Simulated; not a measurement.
# P5PbTlBa2, r2SCAN: a self-consistent calculation at fixed positions

Program: an electronic-structure code (development build), plane waves with its own PAW datasets. The cell is a known structure type with other elements put in, then strained and with its atoms displaced. It was generated, and needn't be a real material.

## Input

Lengths are in Å, energies in eV and positions fractional. Keys for the starting density, mixing and convergence are left out.

```yaml
crystal:
  lattice:
    - [4.503642, -0.049901, -0.005449]
    - [-0.049901, 4.361954, 0.1236]
    - [-0.013502, 0.306271, 11.10444]
  atoms:
    - { symbol: P, position: [0.510067, 0.498292, 0.001416] }
    - { symbol: Pb, position: [0.00609, 0.998766, 0.501543] }
    - { symbol: P, position: [0.508478, 0.006229, 0.497776] }
    - { symbol: P, position: [0.991422, 0.506712, 0.499276] }
    - { symbol: Tl, position: [0.004889, 0.000351, 0.00043] }
    - { symbol: P, position: [0.990933, 0.001665, 0.296005] }
    - { symbol: P, position: [0.998549, 0.001281, 0.699148] }
    - { symbol: Ba, position: [0.492565, 0.501217, 0.30982] }
    - { symbol: Ba, position: [0.494373, 0.498422, 0.694847] }
kpoints:
  mp_grid: { grid: [4, 4, 2], shift: [0.0, 0.5, 0.5] }
magnetization:
  spin_polarized: false
scf:
  occupations: { method: fermi_dirac, width: 0.0177 }
  lower_state_search: "off"
hamiltonian:
  pseudopotentials: { kind: paw }
  xc: r2scan
basis:
  ecutwfc: 500
```

## Result

- Free energy: -39095.0551 eV per cell, -4343.8950 eV per atom (its zero depends on the PAW datasets)
- Energy extrapolated to zero smearing: -39095.0496 eV per cell
- Valence electrons: 72
- k-points at the start of the run: 16
- Spin: not polarised

Electrons near each atom are the smooth valence density's integral over a sphere (radii in Å: P 1.39, Pb 1.40, Tl 1.40, Ba 1.40). The spheres may overlap, only waves up to 11 Å⁻¹ are summed, and the values aren't ionic charges.

| Atom | Electrons |
|---|---|
| P 1 | 4.06 |
| Pb 2 | 13.42 |
| P 3 | 5.14 |
| P 4 | 5.29 |
| Tl 5 | 11.11 |
| P 6 | 4.63 |
| P 7 | 4.76 |
| Ba 8 | 7.49 |
| Ba 9 | 7.47 |

Long-wave Fourier components of the smooth valence density, as its integral over the cell times exp(-iG·r), in electrons:

| h k l | d, Å | Re | Im |
|---|---|---|---|
| 0 0 1 | 11.091 | -14.8 | 0.01 |
| 0 0 2 | 5.546 | 16.4 | -0.09 |
| 1 0 0 | 4.503 | 10.9 | -0.39 |
| 0 1 0 | 4.356 | 10.9 | -0.04 |
| 1 0 -1 | 4.174 | -1.63 | 0.01 |
| 1 0 1 | 4.170 | -1.45 | 0.13 |
| 0 1 1 | 4.134 | -1.45 | -0.11 |
| 0 1 -1 | 3.980 | -1.53 | -0.12 |
| 0 0 3 | 3.697 | 9.54 | -0.20 |
| 0 1 2 | 3.522 | 16.9 | -0.37 |
| 1 0 -2 | 3.498 | 16.7 | 0.51 |
| 1 0 2 | 3.493 | 16.7 | -0.57 |
| 0 1 -2 | 3.336 | 16.2 | 0.50 |
| 1 -1 0 | 3.167 | 24.4 | -0.43 |

This state isn't known to be the ground state.
